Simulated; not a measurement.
# La2Br4, Hartree-Fock: a self-consistent calculation at fixed positions

Program: an electronic-structure code (development build), plane waves with its own PAW datasets. The cell is a known structure type with other elements put in, at an estimated volume. It was generated, and needn't be a real material.

## Input

Lengths are in Å, energies in eV and positions fractional. Keys for the starting density, mixing and convergence are left out.

```yaml
crystal:
  lattice:
    - [6.897004, 0.0, 0.0]
    - [0.0, 7.209085, 0.0]
    - [0.0, 0.0, 4.545989]
  atoms:
    - { symbol: La, position: [0.0, 0.0, 0.0] }
    - { symbol: La, position: [0.5, 0.5, 0.5] }
    - { symbol: Br, position: [0.2636, 0.3417, 0.0] }
    - { symbol: Br, position: [0.7364, 0.6583, 0.0] }
    - { symbol: Br, position: [0.7636, 0.1583, 0.5] }
    - { symbol: Br, position: [0.2364, 0.8417, 0.5] }
kpoints:
  mp_grid: { grid: [2, 2, 2], shift: [0, 0, 0] }
magnetization:
  spin_polarized: false
scf:
  occupations: { method: gaussian, width: 0.1001 }
hamiltonian:
  pseudopotentials: { kind: paw }
  xc: hf
basis:
  ecutwfc: 420
```

## Result

The hybrid ran on the mesh above. Its free energy and density were then corrected to a 3×3×4 mesh, by adding the change that a PBE run showed between the two meshes.

- Free energy: -23346.0370 eV per cell, -3891.0062 eV per atom (its zero depends on the PAW datasets)
- Valence electrons: 50
- k-points at the start of the run: 8
- Spin: not polarised

Electrons near each atom are the smooth valence density's integral over a sphere (radii in Å: La 1.40, Br 1.40). The spheres may overlap, only waves up to 11 Å⁻¹ are summed, and the values aren't ionic charges.

| Atom | Electrons |
|---|---|
| La 1 | 8.05 |
| La 2 | 8.05 |
| Br 3 | 6.23 |
| Br 4 | 6.23 |
| Br 5 | 6.23 |
| Br 6 | 6.23 |

Long-wave Fourier components of the smooth valence density, as its integral over the cell times exp(-iG·r), in electrons:

| h k l | d, Å | Re | Im |
|---|---|---|---|
| 1 1 0 | 4.984 | 15.0 | 0.00 |
| 1 -1 0 | 4.984 | 15.0 | 0.00 |
| 0 1 1 | 3.845 | 2.01 | 0.00 |
| 0 1 -1 | 3.845 | 2.01 | 0.00 |
| 1 0 1 | 3.796 | 9.42 | 0.00 |
| 1 0 -1 | 3.796 | 9.42 | 0.00 |
| 0 2 0 | 3.604 | 4.08 | 0.00 |
| 2 0 0 | 3.449 | -4.67 | 0.00 |
| 1 1 1 | 3.359 | -11.5 | 0.00 |
| 1 1 -1 | 3.359 | -11.5 | 0.00 |
| 1 -1 1 | 3.359 | 11.5 | 0.00 |
| 1 -1 -1 | 3.359 | 11.5 | 0.00 |
| 1 2 0 | 3.195 | 12.1 | 0.00 |
| 1 -2 0 | 3.195 | -12.1 | 0.00 |

This state isn't known to be the ground state.
